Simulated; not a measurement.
# Ru6Mo2, PBE: a self-consistent calculation at fixed positions

Program: an electronic-structure code (development build), plane waves with its own PAW datasets. The cell is a known structure type with other elements put in, at an estimated volume. It was generated, and needn't be a real material.

## Input

Lengths are in Å, energies in eV and positions fractional. Keys for the starting density, mixing and convergence are left out.

```yaml
crystal:
  lattice:
    - [2.708147, 4.690647, 0.0]
    - [-2.708147, 4.690647, 0.0]
    - [0.0, 0.0, 4.328495]
  atoms:
    - { symbol: Ru, position: [0.833, 0.833, 0.25] }
    - { symbol: Ru, position: [0.167, 0.666, 0.75] }
    - { symbol: Ru, position: [0.334, 0.833, 0.25] }
    - { symbol: Ru, position: [0.167, 0.167, 0.75] }
    - { symbol: Ru, position: [0.833, 0.334, 0.25] }
    - { symbol: Ru, position: [0.666, 0.167, 0.75] }
    - { symbol: Mo, position: [0.3333, 0.3334, 0.25] }
    - { symbol: Mo, position: [0.6666, 0.6667, 0.75] }
kpoints:
  mp_grid: { grid: [4, 4, 4], shift: [0.0, 0.0, 0.5] }
magnetization:
  spin_polarized: false
scf:
  occupations: { method: gaussian, width: 0.2563 }
  lower_state_search: "off"
hamiltonian:
  pseudopotentials: { kind: paw }
  xc: pbe
basis:
  ecutwfc: 420
```

## Result

- Free energy: -45184.5541 eV per cell, -5648.0693 eV per atom (its zero depends on the PAW datasets)
- Energy extrapolated to zero smearing: -45184.4190 eV per cell
- Valence electrons: 124
- k-points at the start of the run: 14
- Spin: not polarised

Electrons near each atom are the smooth valence density's integral over a sphere (radii in Å: Ru 1.40, Mo 1.40). The spheres may overlap, only waves up to 11 Å⁻¹ are summed, and the values aren't ionic charges.

| Atom | Electrons |
|---|---|
| Ru 1 | 15.50 |
| Ru 2 | 15.50 |
| Ru 3 | 15.50 |
| Ru 4 | 15.50 |
| Ru 5 | 15.49 |
| Ru 6 | 15.49 |
| Mo 7 | 12.98 |
| Mo 8 | 12.98 |

Long-wave Fourier components of the smooth valence density, as its integral over the cell times exp(-iG·r), in electrons:

| h k l | d, Å | Re | Im |
|---|---|---|---|
| 0 1 0 | 4.691 | 1.87 | 0.00 |
| 1 0 0 | 4.691 | 1.87 | 0.00 |
| 1 1 0 | 4.691 | 1.88 | 0.00 |
| 0 1 1 | 3.181 | 3.53 | 0.00 |
| 0 1 -1 | 3.181 | -3.53 | 0.00 |
| 1 0 1 | 3.181 | 3.53 | 0.00 |
| 1 0 -1 | 3.181 | -3.53 | 0.00 |
| 1 1 1 | 3.181 | -3.52 | 0.00 |
| 1 1 -1 | 3.181 | 3.52 | 0.00 |
| 1 -1 0 | 2.708 | -3.71 | 0.01 |
| 2 1 0 | 2.708 | -3.71 | 0.00 |
| 1 2 0 | 2.708 | -3.71 | 0.00 |
| 0 2 0 | 2.345 | -27.5 | 0.00 |
| 2 0 0 | 2.345 | -27.5 | 0.00 |

This state isn't known to be the ground state.
